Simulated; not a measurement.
# Tl2Sb2S3Se, a composed functional: a self-consistent calculation at fixed positions

Program: an electronic-structure code (development build), plane waves with its own PAW datasets. The cell is a crystal's, with a point defect. It was generated, and needn't be a real material.

## Input

Lengths are in Å, energies in eV and positions fractional. Keys for the starting density, mixing and convergence are left out.

```yaml
crystal:
  lattice:
    - [6.2554, 3.620101, 0.057527]
    - [-2.045042, 3.55066, -0.134159]
    - [2.255393, 1.029805, 7.254612]
  atoms:
    - { symbol: Tl, position: [0.00224, 0.510911, 0.499102] }
    - { symbol: Tl, position: [0.497928, 0.978485, 0.498577] }
    - { symbol: Sb, position: [0.989343, 0.011227, 0.008086] }
    - { symbol: Sb, position: [0.50248, 0.506003, 0.994948] }
    - { symbol: S, position: [0.238043, 0.493827, 0.781134] }
    - { symbol: S, position: [0.735349, 0.994572, 0.783769] }
    - { symbol: Se, position: [0.264891, 0.996108, 0.21548] }
    - { symbol: S, position: [0.768158, 0.510535, 0.210673] }
kpoints:
  mp_grid: { grid: [3, 5, 3], shift: [0.0, 0.0, 0.5] }
magnetization:
  spin_polarized: false
scf:
  occupations: { method: cold, width: 0.0604 }
  lower_state_search: "off"
hamiltonian:
  pseudopotentials: { kind: paw }
  xc: { exchange: r2scan, correlation: pbesol }
basis:
  ecutwfc: 500
```

## Result

- Free energy: -44175.0683 eV per cell, -5521.8835 eV per atom (its zero depends on the PAW datasets)
- Energy extrapolated to zero smearing: -44175.0683 eV per cell
- Valence electrons: 90
- k-points at the start of the run: 23
- Spin: not polarised

Electrons near each atom are the smooth valence density's integral over a sphere (radii in Å: Tl 1.40, Sb 1.40, S 1.32, Se 1.40). The spheres may overlap, only waves up to 11 Å⁻¹ are summed, and the values aren't ionic charges.

| Atom | Electrons |
|---|---|
| Tl 1 | 11.19 |
| Tl 2 | 11.18 |
| Sb 3 | 12.75 |
| Sb 4 | 12.77 |
| S 5 | 5.22 |
| S 6 | 5.25 |
| Se 7 | 15.05 |
| S 8 | 5.28 |

Long-wave Fourier components of the smooth valence density, as its integral over the cell times exp(-iG·r), in electrons:

| h k l | d, Å | Re | Im |
|---|---|---|---|
| 0 0 1 | 7.223 | 10.4 | -9.68 |
| 1 0 0 | 6.822 | -0.90 | -8.77 |
| 1 0 1 | 6.058 | -9.38 | -0.79 |
| 1 0 -1 | 4.301 | 8.54 | -0.41 |
| 0 1 0 | 4.091 | 8.85 | 2.02 |
| 1 0 2 | 3.744 | -2.84 | 7.23 |
| 0 1 -1 | 3.664 | 1.36 | 7.51 |
| 0 0 2 | 3.611 | 15.9 | -4.12 |
| 2 0 1 | 3.574 | 2.86 | 9.37 |
| 1 1 0 | 3.545 | 1.40 | -9.69 |
| 1 -1 0 | 3.473 | 1.70 | -6.49 |
| 0 1 1 | 3.463 | 2.31 | -11.0 |
| 1 -1 1 | 3.445 | 13.7 | 0.14 |
| 2 0 0 | 3.411 | 13.8 | 2.81 |

This state isn't known to be the ground state.
